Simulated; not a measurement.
# BaPd2Se2, r2SCAN: a self-consistent calculation at fixed positions

Program: an electronic-structure code (development build), plane waves with its own PAW datasets. The cell is a known structure type with other elements put in, at an estimated volume. It was generated, and needn't be a real material.

## Input

Lengths are in Å, energies in eV and positions fractional. Keys for the starting density, mixing and convergence are left out.

```yaml
crystal:
  lattice:
    - [4.413999, 0.0, 0.0]
    - [-2.206999, 3.822637, 0.0]
    - [0.0, 0.0, 7.239924]
  atoms:
    - { symbol: Ba, position: [0.0, 0.0, 0.0] }
    - { symbol: Pd, position: [0.3333, 0.6667, 0.6225] }
    - { symbol: Pd, position: [0.6667, 0.3333, 0.3775] }
    - { symbol: Se, position: [0.3333, 0.6667, 0.2529] }
    - { symbol: Se, position: [0.6667, 0.3333, 0.7471] }
kpoints:
  mp_grid: { grid: [5, 5, 3], shift: [0.0, 0.0, 0.5] }
magnetization:
  spin_polarized: false
scf:
  occupations: { method: gaussian, width: 0.042 }
  lower_state_search: "off"
hamiltonian:
  pseudopotentials: { kind: paw }
  xc: r2scan
basis:
  ecutwfc: 500
```

## Result

- Free energy: -30896.3533 eV per cell, -6179.2707 eV per atom (its zero depends on the PAW datasets)
- Energy extrapolated to zero smearing: -30896.3505 eV per cell
- Valence electrons: 78
- k-points at the start of the run: 24
- Spin: not polarised

Electrons near each atom are the smooth valence density's integral over a sphere (radii in Å: Ba 1.40, Pd 1.40, Se 1.40). The spheres may overlap, only waves up to 11 Å⁻¹ are summed, and the values aren't ionic charges.

| Atom | Electrons |
|---|---|
| Ba 1 | 7.45 |
| Pd 2 | 17.08 |
| Pd 3 | 17.08 |
| Se 4 | 15.10 |
| Se 5 | 15.10 |

Long-wave Fourier components of the smooth valence density, as its integral over the cell times exp(-iG·r), in electrons:

| h k l | d, Å | Re | Im |
|---|---|---|---|
| 0 0 1 | 7.240 | -16.4 | 0.00 |
| 1 0 0 | 3.823 | -21.1 | 0.00 |
| 0 1 0 | 3.823 | -21.1 | 0.00 |
| 1 -1 0 | 3.823 | -21.2 | 0.00 |
| 0 0 2 | 3.620 | -18.8 | 0.00 |
| 1 0 1 | 3.380 | 8.50 | 0.00 |
| 1 0 -1 | 3.380 | 18.3 | 0.00 |
| 0 1 1 | 3.380 | 18.3 | 0.00 |
| 0 1 -1 | 3.380 | 8.50 | 0.00 |
| 1 -1 1 | 3.380 | 18.4 | 0.00 |
| 1 -1 -1 | 3.380 | 8.51 | 0.00 |
| 1 0 2 | 2.628 | -5.26 | 0.00 |
| 1 0 -2 | 2.628 | 29.7 | 0.00 |
| 0 1 2 | 2.628 | 29.7 | 0.00 |

This state isn't known to be the ground state.
